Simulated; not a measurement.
# K3SiF6, a composed functional: a self-consistent calculation at fixed positions

Program: an electronic-structure code (development build), plane waves with its own PAW datasets. The cell is a known structure type with other elements put in, at an estimated volume. It was generated, and needn't be a real material.

## Input

Lengths are in Å, energies in eV and positions fractional. Keys for the starting density, mixing and convergence are left out.

```yaml
crystal:
  lattice:
    - [0.0, 4.273949, 4.273949]
    - [4.273949, 0.0, 4.273949]
    - [4.273949, 4.273949, 0.0]
  atoms:
    - { symbol: K, position: [0.25, 0.25, 0.25] }
    - { symbol: K, position: [0.75, 0.75, 0.75] }
    - { symbol: K, position: [0.0, 0.0, 0.0] }
    - { symbol: Si, position: [0.5, 0.5, 0.5] }
    - { symbol: F, position: [0.7098, 0.2902, 0.2902] }
    - { symbol: F, position: [0.2902, 0.7098, 0.2902] }
    - { symbol: F, position: [0.2902, 0.7098, 0.7098] }
    - { symbol: F, position: [0.7098, 0.2902, 0.7098] }
    - { symbol: F, position: [0.2902, 0.2902, 0.7098] }
    - { symbol: F, position: [0.7098, 0.7098, 0.2902] }
kpoints:
  mp_grid: { grid: [4, 4, 4], shift: [0.0, 0.0, 0.0] }
magnetization:
  spin_polarized: false
scf:
  occupations: { method: fermi_dirac }
  lower_state_search: "off"
hamiltonian:
  pseudopotentials: { kind: paw }
  xc: { exchange: r2scan, correlation: pbesol }
basis:
  ecutwfc: 500
```

## Result

- Free energy: -10157.3457 eV per cell, -1015.7346 eV per atom (its zero depends on the PAW datasets)
- Energy extrapolated to zero smearing: -10157.3171 eV per cell
- Valence electrons: 73
- k-points at the start of the run: 8
- Spin: not polarised

Electrons near each atom are the smooth valence density's integral over a sphere (radii in Å: K 1.40, Si 1.40, F 0.96). The spheres may overlap, only waves up to 11 Å⁻¹ are summed, and the values aren't ionic charges.

| Atom | Electrons |
|---|---|
| K 1 | 7.83 |
| K 2 | 7.83 |
| K 3 | 7.95 |
| Si 4 | 5.81 |
| F 5 | 6.80 |
| F 6 | 6.80 |
| F 7 | 6.80 |
| F 8 | 6.80 |
| F 9 | 6.80 |
| F 10 | 6.80 |

Long-wave Fourier components of the smooth valence density, as its integral over the cell times exp(-iG·r), in electrons:

| h k l | d, Å | Re | Im |
|---|---|---|---|
| 0 0 1 | 4.935 | -4.89 | 0.00 |
| 0 1 0 | 4.935 | -4.89 | 0.00 |
| 1 0 0 | 4.935 | -4.89 | 0.00 |
| 1 1 1 | 4.935 | -4.89 | 0.00 |
| 0 1 1 | 4.274 | 9.49 | 0.00 |
| 1 0 1 | 4.274 | 9.49 | 0.00 |
| 1 1 0 | 4.274 | 9.49 | 0.00 |
| 0 1 -1 | 3.022 | 7.73 | 0.00 |
| 1 0 -1 | 3.022 | 7.73 | 0.00 |
| 1 1 2 | 3.022 | 7.73 | 0.00 |
| 1 2 1 | 3.022 | 7.73 | 0.00 |
| 1 -1 0 | 3.022 | 7.73 | 0.00 |
| 2 1 1 | 3.022 | 7.73 | 0.00 |
| 0 1 2 | 2.577 | 5.78 | 0.00 |

This state isn't known to be the ground state.
